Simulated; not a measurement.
# O2SeGd2, r2SCAN with spin-orbit coupling: a self-consistent calculation at fixed positions

Program: an electronic-structure code (development build), plane waves with its own PAW datasets. The cell is a known structure type with other elements put in, then strained and with its atoms displaced. It was generated, and needn't be a real material.

## Input

Lengths are in Å, energies in eV and positions fractional. Keys for the starting density, mixing and convergence are left out.

```yaml
crystal:
  lattice:
    - [0.005343, 3.909036, -0.000548]
    - [3.919599, 0.005343, -0.001362]
    - [1.964624, 1.958057, -6.180063]
  atoms:
    - { symbol: O, position: [0.247747, 0.741786, 0.509931] }
    - { symbol: O, position: [0.7544, 0.249622, 0.500064] }
    - { symbol: Se, position: [0.003622, 0.996174, 0.99472] }
    - { symbol: Gd, position: [0.336537, 0.332865, 0.328561], spin: 7, spin_axis: [0.29002, 0.28906, -0.91232] }
    - { symbol: Gd, position: [0.670126, 0.658096, 0.679774], spin: -7, spin_axis: [0.29002, 0.28906, -0.91232] }
kpoints:
  mp_grid: { grid: [5, 5, 3], shift: [0.5, 0.5, 0.0] }
magnetization:
  noncollinear: true
  spin_orbit: true
scf:
  occupations: { method: fermi_dirac }
hamiltonian:
  pseudopotentials: { kind: paw_fr }
  xc: r2scan
basis:
  ecutwfc: 500
```

## Result

- Free energy: -25277.8921 eV per cell, -5055.5784 eV per atom (its zero depends on the PAW datasets)
- Energy extrapolated to zero smearing: -25277.8921 eV per cell
- Valence electrons: 64
- k-points at the start of the run: 75
- Spin: spinor wavefunctions
- Total spin moment of the cell: about (0.0, 0.0, 0.0) μB

Electrons near each atom are the smooth valence density's integral over a sphere (radii in Å: O 0.95, Se 1.40, Gd 1.40). The spheres may overlap, only waves up to 11 Å⁻¹ are summed, and the values aren't ionic charges. The spin moments are the program's own, under a smooth weight round each atom that overlaps its neighbours', so an atom can show some of a neighbour's spin and they needn't add up to the total.

| Atom | Electrons | Spin moment (x, y, z), μB |
|---|---|---|
| O 1 | 5.82 | -0.01, -0.01, 0.03 |
| O 2 | 5.82 | 0.01, 0.01, -0.02 |
| Se 3 | 15.03 | 0.00, 0.00, 0.00 |
| Gd 4 | 15.78 | 1.94, 1.93, -6.09 |
| Gd 5 | 15.80 | -1.94, -1.93, 6.09 |

Long-wave Fourier components of the smooth valence density, as its integral over the cell times exp(-iG·r), in electrons:

| h k l | d, Å | Re | Im |
|---|---|---|---|
| 0 0 1 | 6.179 | -10.6 | 1.21 |
| 0 1 1 | 3.737 | -0.45 | 0.68 |
| 0 1 0 | 3.735 | -0.50 | -0.06 |
| 1 0 1 | 3.727 | -0.77 | 0.75 |
| 1 0 0 | 3.727 | 0.53 | -0.02 |
| 0 0 2 | 3.090 | 7.78 | 0.82 |
| 0 1 2 | 2.841 | 30.7 | 0.46 |
| 0 1 -1 | 2.839 | 30.8 | 1.02 |
| 1 0 2 | 2.836 | 29.9 | -0.97 |
| 1 0 -1 | 2.835 | 29.9 | -0.49 |
| 1 1 1 | 2.772 | 21.0 | 0.09 |
| 1 -1 0 | 2.764 | 20.9 | -1.14 |
| 1 1 2 | 2.530 | 10.1 | 0.64 |
| 1 1 0 | 2.528 | 9.14 | 0.11 |

This state isn't known to be the ground state.
